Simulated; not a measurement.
# Ir4, r2SCAN: a self-consistent calculation at fixed positions

Program: an electronic-structure code (development build), plane waves with its own PAW datasets. The cell is strained, with displaced atoms. It was generated, and needn't be a real material.

## Input

Lengths are in Å, energies in eV and positions fractional. Keys for the starting density, mixing and convergence are left out.

```yaml
crystal:
  lattice:
    - [-1.918069, 1.92021, 3.837607]
    - [1.927789, -1.929506, 3.847115]
    - [1.921177, 1.923106, 0.000106]
  atoms:
    - { symbol: Ir, position: [0.028699, 0.045933, 0.013028] }
    - { symbol: Ir, position: [0.989833, 0.545459, 0.564503] }
    - { symbol: Ir, position: [0.480581, 0.013714, 0.411843] }
    - { symbol: Ir, position: [0.510388, 0.547808, 0.036754] }
kpoints:
  mp_grid: { grid: [4, 4, 7], shift: [0.0, 0.5, 0.0] }
magnetization:
  spin_polarized: false
scf:
  occupations: { method: fermi_dirac }
  lower_state_search: "off"
hamiltonian:
  pseudopotentials: { kind: paw }
  xc: r2scan
basis:
  ecutwfc: 500
```

## Result

- Free energy: -47793.5539 eV per cell, -11948.3885 eV per atom (its zero depends on the PAW datasets)
- Energy extrapolated to zero smearing: -47793.4864 eV per cell
- Valence electrons: 68
- k-points at the start of the run: 56
- Spin: not polarised

Electrons near each atom are the smooth valence density's integral over a sphere (radii in Å: Ir 1.40). The spheres may overlap, only waves up to 11 Å⁻¹ are summed, and the values aren't ionic charges.

| Atom | Electrons |
|---|---|
| Ir 1 | 16.37 |
| Ir 2 | 16.23 |
| Ir 3 | 16.45 |
| Ir 4 | 16.34 |

Long-wave Fourier components of the smooth valence density, as its integral over the cell times exp(-iG·r), in electrons:

| h k l | d, Å | Re | Im |
|---|---|---|---|
| 0 1 0 | 4.448 | 0.51 | 2.72 |
| 1 0 0 | 4.434 | -0.11 | -2.26 |
| 1 1 0 | 3.842 | -1.81 | -7.58 |
| 1 -1 0 | 2.721 | 0.44 | -1.87 |
| 0 0 1 | 2.718 | 1.80 | -3.98 |
| 1 2 0 | 2.321 | -1.35 | -3.69 |
| 0 1 -1 | 2.320 | 1.26 | 4.25 |
| 0 1 1 | 2.319 | -0.37 | -6.86 |
| 1 0 1 | 2.318 | -1.12 | 7.22 |
| 1 0 -1 | 2.317 | 0.18 | -8.26 |
| 2 1 0 | 2.314 | -0.82 | 0.95 |
| 0 2 0 | 2.224 | 23.7 | -12.4 |
| 1 1 1 | 2.219 | 22.5 | -7.54 |
| 1 1 -1 | 2.219 | 25.5 | -5.57 |

This state isn't known to be the ground state.
